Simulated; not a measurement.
# O8Cu4Y4, PBE +U: a self-consistent calculation at fixed positions

Program: an electronic-structure code (development build), plane waves with its own PAW datasets. The cell is a known structure type with other elements put in, at an estimated volume. It was generated, and needn't be a real material. It carries a charge of +1 e.

## Input

Lengths are in Å, energies in eV and positions fractional. Keys for the starting density, mixing and convergence are left out.

```yaml
crystal:
  lattice:
    - [5.25431394, -8.00159921, 0.0]
    - [1.75143798, 8.00159921, 0.0]
    - [0.0, 0.0, -3.80883816]
  atoms:
    - { symbol: O, position: [0.029, 0.913, 0.75] }
    - { symbol: O, position: [0.529, 0.413, 0.75] }
    - { symbol: O, position: [0.471, 0.587, 0.25] }
    - { symbol: O, position: [0.971, 0.087, 0.25] }
    - { symbol: O, position: [0.4095, 0.7715, 0.75] }
    - { symbol: O, position: [0.9095, 0.2715, 0.75] }
    - { symbol: O, position: [0.0905, 0.7285, 0.25] }
    - { symbol: O, position: [0.5905, 0.2285, 0.25] }
    - { symbol: Cu, position: [0.469, 0.593, 0.75] }
    - { symbol: Cu, position: [0.969, 0.093, 0.75] }
    - { symbol: Cu, position: [0.031, 0.907, 0.25] }
    - { symbol: Cu, position: [0.531, 0.407, 0.25] }
    - { symbol: "Y", position: [0.34, 0.98, 0.75] }
    - { symbol: "Y", position: [0.84, 0.48, 0.75] }
    - { symbol: "Y", position: [0.16, 0.52, 0.25] }
    - { symbol: "Y", position: [0.66, 0.02, 0.25] }
kpoints:
  mp_grid: { grid: [3, 3, 5], shift: [0.5, 0.0, 0.5] }
magnetization:
  spin_polarized: true
scf:
  occupations: { method: fermi_dirac, width: 0.0437 }
hamiltonian:
  pseudopotentials: { kind: paw }
  xc: pbe
  hubbard:
    projectors: all-electron-ortho-atomic
    sites: [{ species: Cu, l: d, u_eff: 4.66 }]
total_charge: 1
basis:
  ecutwfc: 420
```

## Result

- Free energy: -46450.7537 eV per cell, -2903.1721 eV per atom (its zero depends on the PAW datasets)
- Energy extrapolated to zero smearing: -46450.7440 eV per cell
- Valence electrons: 167
- k-points at the start of the run: 15
- Spin: collinear
- Total spin moment of the cell: about -1.5 μB

Electrons near each atom are the smooth valence density's integral over a sphere (radii in Å: O 0.95, Cu 1.40, Y 1.40). The spheres may overlap, only waves up to 11 Å⁻¹ are summed, and the values aren't ionic charges. The spin moments are the program's own, from other spheres that don't overlap.

| Atom | Electrons | Spin moment, μB |
|---|---|---|
| O 1 | 5.68 | -0.14 |
| O 2 | 5.68 | -0.14 |
| O 3 | 5.68 | -0.14 |
| O 4 | 5.68 | -0.14 |
| O 5 | 5.68 | -0.03 |
| O 6 | 5.68 | -0.03 |
| O 7 | 5.68 | -0.03 |
| O 8 | 5.68 | -0.03 |
| Cu 9 | 19.39 | -0.33 |
| Cu 10 | 19.39 | -0.33 |
| Cu 11 | 19.39 | -0.33 |
| Cu 12 | 19.39 | -0.33 |
| Y 13 | 8.85 | 0.03 |
| Y 14 | 8.85 | 0.03 |
| Y 15 | 8.85 | 0.03 |
| Y 16 | 8.85 | 0.03 |

Long-wave Fourier components of the smooth valence density, as the integral over the cell of the density times exp(-iG·r), in electrons:

| h k l | d, Å | Re | Im |
|---|---|---|---|
| 1 -1 0 | 8.002 | 29.7 | 0.00 |
| 2 -2 0 | 4.001 | -5.19 | 0.00 |
| 1 -1 1 | 3.439 | -26.2 | 0.00 |
| 1 -1 -1 | 3.439 | 26.2 | 0.00 |
| 1 1 0 | 3.422 | 72.6 | 0.00 |
| 2 0 0 | 3.422 | 72.6 | 0.00 |
| 0 2 0 | 2.928 | 33.0 | 0.00 |
| 3 -1 0 | 2.928 | 33.0 | 0.00 |
| 2 -2 1 | 2.759 | -41.0 | 0.00 |
| 2 -2 -1 | 2.759 | 41.0 | 0.00 |
| 3 -3 0 | 2.667 | -17.9 | 0.00 |
| 1 1 1 | 2.546 | 44.6 | 0.00 |
| 1 1 -1 | 2.546 | -44.6 | 0.00 |
| 2 0 1 | 2.546 | -44.6 | 0.00 |

This state isn't known to be the ground state.
